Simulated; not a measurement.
# YNaS2, r2SCAN: a self-consistent calculation at fixed positions

Program: an electronic-structure code (development build), plane waves with its own PAW datasets. The cell matches entry 2019542 of the Crystallography Open Database, at 1.048 times its volume per atom.

## Input

Lengths are in Å, energies in eV and positions fractional. Keys for the starting density, mixing and convergence are left out.

```yaml
crystal:
  lattice:
    - [2.01150464, 1.16134376, 6.72702126]
    - [-2.01150464, 1.16134376, 6.72702126]
    - [0.0, -2.32268751, 6.72702126]
  atoms:
    - { symbol: "Y", position: [0.5, 0.5, 0.5] }
    - { symbol: Na, position: [0.0, 0.0, 0.0] }
    - { symbol: S, position: [0.2426, 0.2426, 0.2426] }
    - { symbol: S, position: [0.7574, 0.7574, 0.7574] }
kpoints:
  mp_grid: { grid: [5, 5, 5], shift: [0.0, 0.0, 0.0] }
magnetization:
  spin_polarized: false
scf:
  occupations: { method: fermi_dirac }
  lower_state_search: "off"
hamiltonian:
  pseudopotentials: { kind: paw }
  xc: r2scan
basis:
  ecutwfc: 500
```

## Result

- Free energy: -7168.5469 eV per cell, -1792.1367 eV per atom (its zero depends on the PAW datasets)
- Energy extrapolated to zero smearing: -7168.5469 eV per cell
- Valence electrons: 32
- k-points at the start of the run: 19
- Spin: not polarised

Electrons near each atom are the smooth valence density's integral over a sphere (radii in Å: Y 1.40, Na 1.40, S 1.32). The spheres may overlap, only waves up to 11 Å⁻¹ are summed, and the values aren't ionic charges.

| Atom | Electrons |
|---|---|
| Y 1 | 8.75 |
| Na 2 | 8.22 |
| S 3 | 5.40 |
| S 4 | 5.40 |

Long-wave Fourier components of the smooth valence density, as its integral over the cell times exp(-iG·r), in electrons:

| h k l | d, Å | Re | Im |
|---|---|---|---|
| 1 1 1 | 6.727 | -2.27 | 0.00 |
| 0 0 1 | 3.433 | 1.37 | 0.00 |
| 0 1 0 | 3.433 | 1.37 | 0.00 |
| 1 0 0 | 3.433 | 1.37 | 0.00 |
| 2 2 2 | 3.364 | 6.63 | 0.00 |
| 0 1 1 | 3.293 | 6.38 | 0.00 |
| 1 1 0 | 3.293 | 6.38 | 0.00 |
| 1 0 1 | 3.293 | 6.38 | 0.00 |
| 1 1 2 | 2.867 | 16.3 | 0.00 |
| 1 2 1 | 2.867 | 16.3 | 0.00 |
| 2 1 1 | 2.867 | 16.3 | 0.00 |
| 1 2 2 | 2.637 | 2.84 | 0.00 |
| 2 1 2 | 2.637 | 2.84 | 0.00 |
| 2 2 1 | 2.637 | 2.84 | 0.00 |

This state isn't known to be the ground state.
